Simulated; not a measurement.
# V2PtHfF6MgMn, PBE: a self-consistent calculation at fixed positions

Program: an electronic-structure code (development build), plane waves with its own PAW datasets. The cell is a stack of two films. It was generated, and needn't be a real material.

## Input

Lengths are in Å, energies in eV and positions fractional. Keys for the starting density, mixing and convergence are left out.

```yaml
crystal:
  lattice:
    - [4.668249, 0.012977, -0.1103]
    - [0.013465, 4.820834, 0.053325]
    - [-0.166132, 0.077397, 7.02302]
  atoms:
    - { symbol: V, position: [0.991624, 0.063663, 0.274524] }
    - { symbol: V, position: [0.495596, 0.537956, 0.278206] }
    - { symbol: Pt, position: [0.489547, 0.052793, 0.096406] }
    - { symbol: Hf, position: [0.98268, 0.53018, 0.102845] }
    - { symbol: F, position: [0.677876, 0.709833, 0.870403] }
    - { symbol: F, position: [0.128198, 0.551659, 0.675531] }
    - { symbol: F, position: [0.641754, 0.425548, 0.501532] }
    - { symbol: F, position: [0.453242, 0.175234, 0.905831] }
    - { symbol: F, position: [0.507518, 0.895631, 0.506637] }
    - { symbol: F, position: [0.969223, 0.009806, 0.67958] }
    - { symbol: Mg, position: [0.314, 0.210683, 0.583429] }
    - { symbol: Mn, position: [0.792369, 0.731763, 0.58057] }
kpoints:
  mp_grid: { grid: [4, 4, 3], shift: [0.5, 0.0, 0.0] }
magnetization:
  spin_polarized: false
scf:
  occupations: { method: fermi_dirac }
  lower_state_search: "off"
hamiltonian:
  pseudopotentials: { kind: paw }
  xc: pbe
basis:
  ecutwfc: 420
```

## Result

- Free energy: -44730.1083 eV per cell, -3727.5090 eV per atom (its zero depends on the PAW datasets)
- Energy extrapolated to zero smearing: -44729.8675 eV per cell
- Valence electrons: 137
- k-points at the start of the run: 24
- Spin: not polarised

Electrons near each atom are the smooth valence density's integral over a sphere (radii in Å: V 1.40, Pt 1.40, Hf 1.40, F 0.96, Mg 1.40, Mn 1.40). The spheres may overlap, only waves up to 11 Å⁻¹ are summed, and the values aren't ionic charges.

| Atom | Electrons |
|---|---|
| V 1 | 12.17 |
| V 2 | 12.84 |
| Pt 3 | 19.05 |
| Hf 4 | 24.07 |
| F 5 | 6.69 |
| F 6 | 6.76 |
| F 7 | 6.95 |
| F 8 | 7.54 |
| F 9 | 6.96 |
| F 10 | 6.82 |
| Mg 11 | 9.79 |
| Mn 12 | 17.29 |

Long-wave Fourier components of the smooth valence density, as its integral over the cell times exp(-iG·r), in electrons:

| h k l | d, Å | Re | Im |
|---|---|---|---|
| 0 0 1 | 7.016 | -0.60 | -14.8 |
| 0 1 0 | 4.820 | -6.63 | 5.55 |
| 1 0 0 | 4.664 | -1.05 | 11.8 |
| 0 1 1 | 4.015 | -10.4 | 0.40 |
| 1 0 -1 | 3.972 | 5.08 | -2.86 |
| 0 1 -1 | 3.932 | 2.64 | -12.6 |
| 1 0 1 | 3.802 | 2.95 | -4.68 |
| 0 0 2 | 3.508 | 7.50 | -38.7 |
| 1 1 0 | 3.362 | -35.5 | 3.25 |
| 1 -1 0 | 3.341 | 6.30 | -14.4 |
| 1 -1 -1 | 3.076 | -34.7 | -16.7 |
| 1 1 -1 | 3.054 | -9.70 | 15.5 |
| 1 1 1 | 3.010 | -25.1 | -4.78 |
| 1 -1 1 | 2.960 | -28.3 | 6.56 |

This state isn't known to be the ground state.
